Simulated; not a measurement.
# OsF6K, r2SCAN: a self-consistent calculation at fixed positions

Program: an electronic-structure code (development build), plane waves with its own PAW datasets. The cell is strained, with displaced atoms. It was generated, and needn't be a real material.

## Input

Lengths are in Å, energies in eV and positions fractional. Keys for the starting density, mixing and convergence are left out.

```yaml
crystal:
  lattice:
    - [5.060542, 0.002228, 0.000884]
    - [-0.630291, 5.022121, -0.000749]
    - [-0.631949, -0.718306, 4.974999]
  atoms:
    - { symbol: Os, position: [0.998154, 0.004765, 0.001271] }
    - { symbol: F, position: [0.705112, 0.783839, 0.097041] }
    - { symbol: F, position: [0.106472, 0.721414, 0.796749] }
    - { symbol: F, position: [0.795688, 0.098399, 0.718337] }
    - { symbol: F, position: [0.283406, 0.215949, 0.905758] }
    - { symbol: F, position: [0.902035, 0.290337, 0.213929] }
    - { symbol: F, position: [0.207145, 0.902513, 0.285157] }
    - { symbol: K, position: [0.49448, 0.49252, 0.49476] }
kpoints:
  mp_grid: { grid: [4, 4, 4], shift: [0.0, 0.0, 0.0] }
magnetization:
  spin_polarized: false
scf:
  occupations: { method: fermi_dirac }
  lower_state_search: "off"
hamiltonian:
  pseudopotentials: { kind: paw }
  xc: r2scan
basis:
  ecutwfc: 500
```

## Result

- Free energy: -17798.7574 eV per cell, -2224.8447 eV per atom (its zero depends on the PAW datasets)
- Energy extrapolated to zero smearing: -17798.5677 eV per cell
- Valence electrons: 67
- k-points at the start of the run: 36
- Spin: not polarised

Electrons near each atom are the smooth valence density's integral over a sphere (radii in Å: Os 1.40, F 0.96, K 1.40). The spheres may overlap, only waves up to 11 Å⁻¹ are summed, and the values aren't ionic charges.

| Atom | Electrons |
|---|---|
| Os 1 | 16.32 |
| F 2 | 6.75 |
| F 3 | 6.78 |
| F 4 | 6.80 |
| F 5 | 6.78 |
| F 6 | 6.78 |
| F 7 | 6.78 |
| K 8 | 7.78 |

Long-wave Fourier components of the smooth valence density, as the integral over the cell of the density times exp(-iG·r), in electrons:

| h k l | d, Å | Re | Im |
|---|---|---|---|
| 0 0 1 | 4.975 | 16.7 | -0.53 |
| 0 1 0 | 4.971 | 15.9 | -0.59 |
| 1 0 0 | 4.970 | 16.1 | -0.52 |
| 0 1 -1 | 3.798 | 13.9 | -0.28 |
| 1 0 -1 | 3.797 | 13.7 | -0.18 |
| 1 -1 0 | 3.794 | 14.3 | 0.67 |
| 1 0 1 | 3.290 | 16.5 | 0.21 |
| 0 1 1 | 3.289 | 16.3 | 0.75 |
| 1 1 0 | 3.289 | 17.1 | -0.56 |
| 1 1 -1 | 3.018 | 10.7 | -1.08 |
| 1 -1 1 | 3.018 | 10.1 | 0.54 |
| 1 -1 -1 | 3.016 | 10.9 | 0.57 |
| 1 1 1 | 2.533 | -20.4 | 0.00 |
| 0 0 2 | 2.487 | -2.47 | 0.86 |

This state isn't known to be the ground state.
